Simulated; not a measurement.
# O3TiCa, HSE06: a self-consistent calculation at fixed positions

Program: an electronic-structure code (development build), plane waves with its own PAW datasets. The cell is a known structure type with other elements put in, at an estimated volume. It was generated, and needn't be a real material.

## Input

Lengths are in Å, energies in eV and positions fractional. Keys for the starting density, mixing and convergence are left out.

```yaml
crystal:
  lattice:
    - [3.93273519, 0.0, 0.0]
    - [0.0, 3.93273519, 0.0]
    - [0.0, 0.0, 3.93273519]
  atoms:
    - { symbol: O, position: [0.5, 0.5, 0.0] }
    - { symbol: O, position: [0.0, 0.5, 0.5] }
    - { symbol: O, position: [0.5, 0.0, 0.5] }
    - { symbol: Ti, position: [0.5, 0.5, 0.5] }
    - { symbol: Ca, position: [0.0, 0.0, 0.0] }
kpoints:
  mp_grid: { grid: [3, 3, 3], shift: [0, 0, 0] }
magnetization:
  spin_polarized: false
scf:
  occupations: { method: fermi_dirac }
hamiltonian:
  pseudopotentials: { kind: paw }
  xc: hse06
basis:
  ecutwfc: 420
```

## Result

The hybrid ran on the mesh above. Its free energy and density were then corrected to a 5×5×5 mesh, by adding the change that a PBE run showed between the two meshes.

- Free energy: -6026.6178 eV per cell, -1205.3236 eV per atom (its zero depends on the PAW datasets)
- Valence electrons: 40
- k-points at the start of the run: 4
- Spin: not polarised

Electrons near each atom are the smooth valence density's integral over a sphere (radii in Å: O 0.95, Ti 1.40, Ca 1.40). The spheres may overlap, only waves up to 11 Å⁻¹ are summed, and the values aren't ionic charges.

| Atom | Electrons |
|---|---|
| O 1 | 5.75 |
| O 2 | 5.75 |
| O 3 | 5.75 |
| Ti 4 | 11.84 |
| Ca 5 | 8.26 |

Long-wave Fourier components of the smooth valence density, as its integral over the cell times exp(-iG·r), in electrons:

| h k l | d, Å | Re | Im |
|---|---|---|---|
| 0 0 1 | 3.933 | -6.93 | 0.00 |
| 0 1 0 | 3.933 | -6.93 | 0.00 |
| 1 0 0 | 3.933 | -6.93 | 0.00 |
| 0 1 1 | 2.781 | 7.53 | 0.00 |
| 0 1 -1 | 2.781 | 7.53 | 0.00 |
| 1 0 1 | 2.781 | 7.53 | 0.00 |
| 1 0 -1 | 2.781 | 7.53 | 0.00 |
| 1 1 0 | 2.781 | 7.53 | 0.00 |
| 1 -1 0 | 2.781 | 7.53 | 0.00 |
| 1 1 1 | 2.271 | 9.49 | 0.00 |
| 1 1 -1 | 2.271 | 9.49 | 0.00 |
| 1 -1 1 | 2.271 | 9.49 | 0.00 |
| 1 -1 -1 | 2.271 | 9.49 | 0.00 |
| 0 0 2 | 1.966 | 17.0 | 0.00 |

This state isn't known to be the ground state.
